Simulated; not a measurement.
# Ho4Ge8Rh4, PBE: a self-consistent calculation at fixed positions

Program: an electronic-structure code (development build), plane waves with its own PAW datasets. The cell is a known structure type with other elements put in, then strained and with its atoms displaced. It was generated, and needn't be a real material.

## Input

Lengths are in Å, energies in eV and positions fractional. Keys for the starting density, mixing and convergence are left out.

```yaml
crystal:
  lattice:
    - [0.208854, -0.103394, 8.873108]
    - [4.31183, -0.00675, 0.100493]
    - [2.038777, 7.82284, -4.479993]
  atoms:
    - { symbol: Ho, position: [0.245913, 0.009126, 0.977998] }
    - { symbol: Ho, position: [0.763167, 0.008409, 0.024942] }
    - { symbol: Ge, position: [0.086312, 0.375084, 0.177269] }
    - { symbol: Ge, position: [0.925283, 0.520796, 0.831669] }
    - { symbol: Ge, position: [0.578349, 0.412751, 0.136172] }
    - { symbol: Ge, position: [0.405611, 0.583359, 0.829554] }
    - { symbol: Ho, position: [0.722626, 0.785133, 0.425374] }
    - { symbol: Ho, position: [0.27833, 0.235238, 0.559422] }
    - { symbol: Ge, position: [0.6358, 0.226817, 0.578288] }
    - { symbol: Ge, position: [0.057871, 0.840469, 0.414084] }
    - { symbol: Ge, position: [0.397903, 0.75889, 0.44108] }
    - { symbol: Ge, position: [0.968066, 0.25022, 0.59797] }
    - { symbol: Rh, position: [0.377529, 0.358002, 0.288851] }
    - { symbol: Rh, position: [0.102255, 0.635086, 0.726285] }
    - { symbol: Rh, position: [0.653235, 0.636136, 0.721005] }
    - { symbol: Rh, position: [0.912622, 0.332005, 0.270726] }
kpoints:
  mp_grid: { grid: [3, 4, 3], shift: [0.0, 0.5, 0.0] }
magnetization:
  spin_polarized: false
scf:
  occupations: { method: fermi_dirac }
  lower_state_search: "off"
hamiltonian:
  pseudopotentials: { kind: paw }
  xc: pbe
basis:
  ecutwfc: 420
```

## Result

- Free energy: -105246.5071 eV per cell, -6577.9067 eV per atom (its zero depends on the PAW datasets)
- Energy extrapolated to zero smearing: -105245.1261 eV per cell
- Valence electrons: 264
- k-points at the start of the run: 18
- Spin: not polarised

Electrons near each atom are the smooth valence density's integral over a sphere (radii in Å: Ho 1.40, Ge 1.40, Rh 1.40). The spheres may overlap, only waves up to 11 Å⁻¹ are summed, and the values aren't ionic charges.

| Atom | Electrons |
|---|---|
| Ho 1 | 18.93 |
| Ho 2 | 18.96 |
| Ge 3 | 13.62 |
| Ge 4 | 13.67 |
| Ge 5 | 13.08 |
| Ge 6 | 13.15 |
| Ho 7 | 19.11 |
| Ho 8 | 19.18 |
| Ge 9 | 13.30 |
| Ge 10 | 13.38 |
| Ge 11 | 13.32 |
| Ge 12 | 13.30 |
| Rh 13 | 16.55 |
| Rh 14 | 16.77 |
| Rh 15 | 16.76 |
| Rh 16 | 16.91 |

Long-wave Fourier components of the smooth valence density, as its integral over the cell times exp(-iG·r), in electrons:

| h k l | d, Å | Re | Im |
|---|---|---|---|
| 1 0 -1 | 7.780 | -0.61 | 0.71 |
| 0 0 1 | 7.773 | -26.7 | 1.66 |
| 1 0 0 | 7.623 | 7.49 | -1.28 |
| 1 0 -2 | 4.520 | -23.9 | -0.81 |
| 2 0 -1 | 4.432 | -26.0 | 8.34 |
| 1 0 1 | 4.428 | 5.78 | 3.26 |
| 0 1 0 | 4.154 | -25.2 | -12.5 |
| 0 1 1 | 4.149 | -19.2 | -14.2 |
| 1 1 0 | 3.948 | -9.73 | -7.71 |
| 2 0 -2 | 3.890 | -9.47 | -0.71 |
| 0 0 2 | 3.886 | 6.32 | -0.92 |
| 2 0 0 | 3.812 | -13.8 | -1.29 |
| 1 -1 -1 | 3.805 | -23.1 | 8.42 |
| 1 1 -1 | 3.538 | 5.54 | 1.59 |

This state isn't known to be the ground state.
